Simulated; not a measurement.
# Cl4Mg2Cs2, B3LYP: a self-consistent calculation at fixed positions

Program: an electronic-structure code (development build), plane waves with its own PAW datasets. The cell is a known structure type with other elements put in, at an estimated volume. It was generated, and needn't be a real material.

## Input

Lengths are in Å, energies in eV and positions fractional. Keys for the starting density, mixing and convergence are left out.

```yaml
crystal:
  lattice:
    - [0.0, 4.651074, 4.651074]
    - [4.651074, 0.0, 4.651074]
    - [4.651074, 4.651074, 0.0]
  atoms:
    - { symbol: Cl, position: [0.125, 0.125, 0.125] }
    - { symbol: Cl, position: [0.625, 0.125, 0.125] }
    - { symbol: Cl, position: [0.125, 0.125, 0.625] }
    - { symbol: Cl, position: [0.125, 0.625, 0.125] }
    - { symbol: Mg, position: [0.0, 0.0, 0.0] }
    - { symbol: Mg, position: [0.25, 0.25, 0.25] }
    - { symbol: Cs, position: [0.5, 0.5, 0.5] }
    - { symbol: Cs, position: [0.75, 0.75, 0.75] }
kpoints:
  mp_grid: { grid: [2, 2, 2], shift: [0, 0, 0] }
magnetization:
  spin_polarized: false
scf:
  occupations: { method: fermi_dirac }
hamiltonian:
  pseudopotentials: { kind: paw }
  xc: b3lyp
basis:
  ecutwfc: 420
```

## Result

The hybrid ran on the mesh above. Its free energy and density were then corrected to a 4×4×4 mesh, by adding the change that a BLYP run showed between the two meshes.

- Free energy: -19570.3944 eV per cell, -2446.2993 eV per atom (its zero depends on the PAW datasets)
- Valence electrons: 66
- k-points at the start of the run: 3
- Spin: not polarised

Electrons near each atom are the smooth valence density's integral over a sphere (radii in Å: Cl 1.28, Mg 1.40, Cs 1.40). The spheres may overlap, only waves up to 11 Å⁻¹ are summed, and the values aren't ionic charges.

| Atom | Electrons |
|---|---|
| Cl 1 | 6.54 |
| Cl 2 | 6.54 |
| Cl 3 | 6.54 |
| Cl 4 | 6.54 |
| Mg 5 | 10.83 |
| Mg 6 | 10.83 |
| Cs 7 | 6.71 |
| Cs 8 | 6.71 |

Long-wave Fourier components of the smooth valence density, as its integral over the cell times exp(-iG·r), in electrons:

| h k l | d, Å | Re | Im |
|---|---|---|---|
| 0 0 1 | 5.371 | 10.5 | -10.5 |
| 0 1 0 | 5.371 | 10.5 | -10.5 |
| 1 0 0 | 5.371 | 10.5 | -10.5 |
| 1 1 1 | 5.371 | 10.5 | 10.5 |
| 0 1 -1 | 3.289 | 21.8 | 0.00 |
| 1 0 -1 | 3.289 | 21.8 | 0.00 |
| 1 1 2 | 3.289 | 21.8 | 0.00 |
| 1 2 1 | 3.289 | 21.8 | 0.00 |
| 1 -1 0 | 3.289 | 21.8 | 0.00 |
| 2 1 1 | 3.289 | 21.8 | 0.00 |
| 0 1 2 | 2.805 | -0.21 | -0.21 |
| 0 2 1 | 2.805 | -0.21 | -0.21 |
| 1 0 2 | 2.805 | -0.21 | -0.21 |
| 1 1 -1 | 2.805 | -0.21 | 0.21 |

This state isn't known to be the ground state.
